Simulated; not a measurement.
# Gd2NiO5Ba, LDA: a self-consistent calculation at fixed positions

Program: an electronic-structure code (development build), plane waves with its own PAW datasets. The cell is a slab in vacuum. It was generated, and needn't be a real material.

## Input

Lengths are in Å, energies in eV and positions fractional. Keys for the starting density, mixing and convergence are left out.

```yaml
crystal:
  lattice:
    - [3.827701, 0.0, 0.0]
    - [2.081095, 6.498439, 0.0]
    - [0.0, 0.0, 21.89418734]
  atoms:
    - { symbol: Gd, position: [0.178067, 0.690068, 0.43881712], spin: 7.0 }
    - { symbol: Gd, position: [0.634518, 0.721433, 0.58824827], spin: 7.0 }
    - { symbol: Ni, position: [0.500927, 0.018968, 0.38905012], spin: 2.0 }
    - { symbol: O, position: [0.58531, 0.876431, 0.48407959], spin: 0.0 }
    - { symbol: O, position: [0.516617, 0.05781, 0.6117691], spin: 0.0 }
    - { symbol: O, position: [0.247087, 0.556375, 0.54058263], spin: 0.0 }
    - { symbol: O, position: [0.33784, 0.3452, 0.41613097], spin: 0.0 }
    - { symbol: O, position: [0.993344, 0.030208, 0.3882309], spin: 0.0 }
    - { symbol: Ba, position: [0.925191, 0.208326, 0.51054947], spin: 0.0 }
kpoints:
  mp_grid: { grid: [5, 3, 1], shift: [0.5, 0.0, 0.0] }
magnetization:
  spin_polarized: true
scf:
  occupations: { method: fermi_dirac }
hamiltonian:
  pseudopotentials: { kind: paw }
  xc: lda
efield:
  axis: 3
  dipole_correction: true
basis:
  ecutwfc: 420
```

## Result

- Free energy: -32586.4971 eV per cell, -3620.7219 eV per atom (its zero depends on the PAW datasets)
- Energy extrapolated to zero smearing: -32586.4198 eV per cell
- Valence electrons: 94
- k-points at the start of the run: 8
- Spin: collinear
- Total spin moment of the cell: about 12.0 μB

Electrons near each atom are the smooth valence density's integral over a sphere (radii in Å: Gd 1.40, Ni 1.38, O 0.95, Ba 1.40). The spheres may overlap, only waves up to 11 Å⁻¹ are summed, and the values aren't ionic charges. The spin moments are the program's own, from other spheres that don't overlap.

| Atom | Electrons | Spin moment, μB |
|---|---|---|
| Gd 1 | 15.72 | 6.75 |
| Gd 2 | 15.72 | 6.71 |
| Ni 3 | 17.58 | -1.22 |
| O 4 | 5.54 | -0.09 |
| O 5 | 5.43 | 0.00 |
| O 6 | 5.56 | -0.01 |
| O 7 | 5.47 | -0.18 |
| O 8 | 5.55 | -0.28 |
| Ba 9 | 7.31 | 0.00 |

Long-wave Fourier components of the smooth valence density, as its integral over the cell times exp(-iG·r), in electrons:

| h k l | d, Å | Re | Im |
|---|---|---|---|
| 0 0 1 | 21.894 | -81.0 | -10.3 |
| 0 0 2 | 10.947 | 47.7 | 16.1 |
| 0 0 3 | 7.298 | -8.21 | -15.2 |
| 0 1 0 | 6.498 | 16.9 | 18.0 |
| 0 1 1 | 6.230 | -16.8 | -26.3 |
| 0 1 -1 | 6.230 | -6.47 | -6.69 |
| 0 1 2 | 5.588 | 6.69 | 27.0 |
| 0 1 -2 | 5.588 | -8.74 | -2.57 |
| 0 0 4 | 5.473 | -22.3 | 8.90 |
| 0 1 3 | 4.853 | 7.40 | -18.8 |
| 0 1 -3 | 4.853 | 19.9 | 6.88 |
| 0 0 5 | 4.379 | 34.6 | -0.67 |
| 0 1 4 | 4.186 | -17.8 | 4.10 |
| 0 1 -4 | 4.186 | -20.0 | -6.49 |

This state isn't known to be the ground state.
